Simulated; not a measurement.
# N2GeF6, a composed functional: a self-consistent calculation at fixed positions

Program: an electronic-structure code (development build), plane waves with its own PAW datasets. The cell is a known structure type with other elements put in, at an estimated volume. It was generated, and needn't be a real material.

## Input

Lengths are in Å, energies in eV and positions fractional. Keys for the starting density, mixing and convergence are left out.

```yaml
crystal:
  lattice:
    - [2.891696, 5.008564, 0.0]
    - [-2.891696, 5.008564, 0.0]
    - [0.0, 0.0, 4.795496]
  atoms:
    - { symbol: "N", position: [0.33333, 0.33334, 0.33] }
    - { symbol: "N", position: [0.66667, 0.66666, 0.67] }
    - { symbol: Ge, position: [0.0, 0.0, 0.0] }
    - { symbol: F, position: [0.139, 0.722, 0.799] }
    - { symbol: F, position: [0.139, 0.139, 0.799] }
    - { symbol: F, position: [0.722, 0.139, 0.799] }
    - { symbol: F, position: [0.861, 0.278, 0.201] }
    - { symbol: F, position: [0.278, 0.861, 0.201] }
    - { symbol: F, position: [0.861, 0.861, 0.201] }
kpoints:
  mp_grid: { grid: [4, 4, 4], shift: [0.0, 0.0, 0.5] }
magnetization:
  spin_polarized: false
scf:
  occupations: { method: fermi_dirac }
  lower_state_search: "off"
hamiltonian:
  pseudopotentials: { kind: paw }
  xc: { exchange: { rpbe: 0.68, slater: 0.32 }, correlation: vwn5 }
basis:
  ecutwfc: 420
```

## Result

- Free energy: -9918.8997 eV per cell, -1102.1000 eV per atom (its zero depends on the PAW datasets)
- Energy extrapolated to zero smearing: -9918.5337 eV per cell
- Valence electrons: 66
- k-points at the start of the run: 10
- Spin: not polarised

Electrons near each atom are the smooth valence density's integral over a sphere (radii in Å: N 1.02, Ge 1.40, F 0.96). The spheres may overlap, only waves up to 11 Å⁻¹ are summed, and the values aren't ionic charges.

| Atom | Electrons |
|---|---|
| N 1 | 3.81 |
| N 2 | 3.81 |
| Ge 3 | 17.55 |
| F 4 | 6.74 |
| F 5 | 6.74 |
| F 6 | 6.74 |
| F 7 | 6.74 |
| F 8 | 6.74 |
| F 9 | 6.74 |

Long-wave Fourier components of the smooth valence density, as its integral over the cell times exp(-iG·r), in electrons:

| h k l | d, Å | Re | Im |
|---|---|---|---|
| 0 1 0 | 5.009 | 21.9 | 0.00 |
| 1 0 0 | 5.009 | 21.9 | 0.00 |
| 1 1 0 | 5.009 | 21.9 | 0.00 |
| 0 0 1 | 4.795 | 19.2 | 0.00 |
| 0 1 1 | 3.464 | 16.7 | 0.00 |
| 0 1 -1 | 3.464 | 14.5 | 0.00 |
| 1 0 1 | 3.464 | 16.7 | 0.00 |
| 1 0 -1 | 3.464 | 14.5 | 0.00 |
| 1 1 1 | 3.464 | 14.5 | 0.00 |
| 1 1 -1 | 3.464 | 16.7 | 0.00 |
| 1 2 0 | 2.892 | 7.18 | 0.00 |
| 1 -1 0 | 2.892 | 7.18 | 0.00 |
| 2 1 0 | 2.892 | 7.18 | 0.00 |
| 0 2 0 | 2.504 | -6.46 | 0.00 |

This state isn't known to be the ground state.
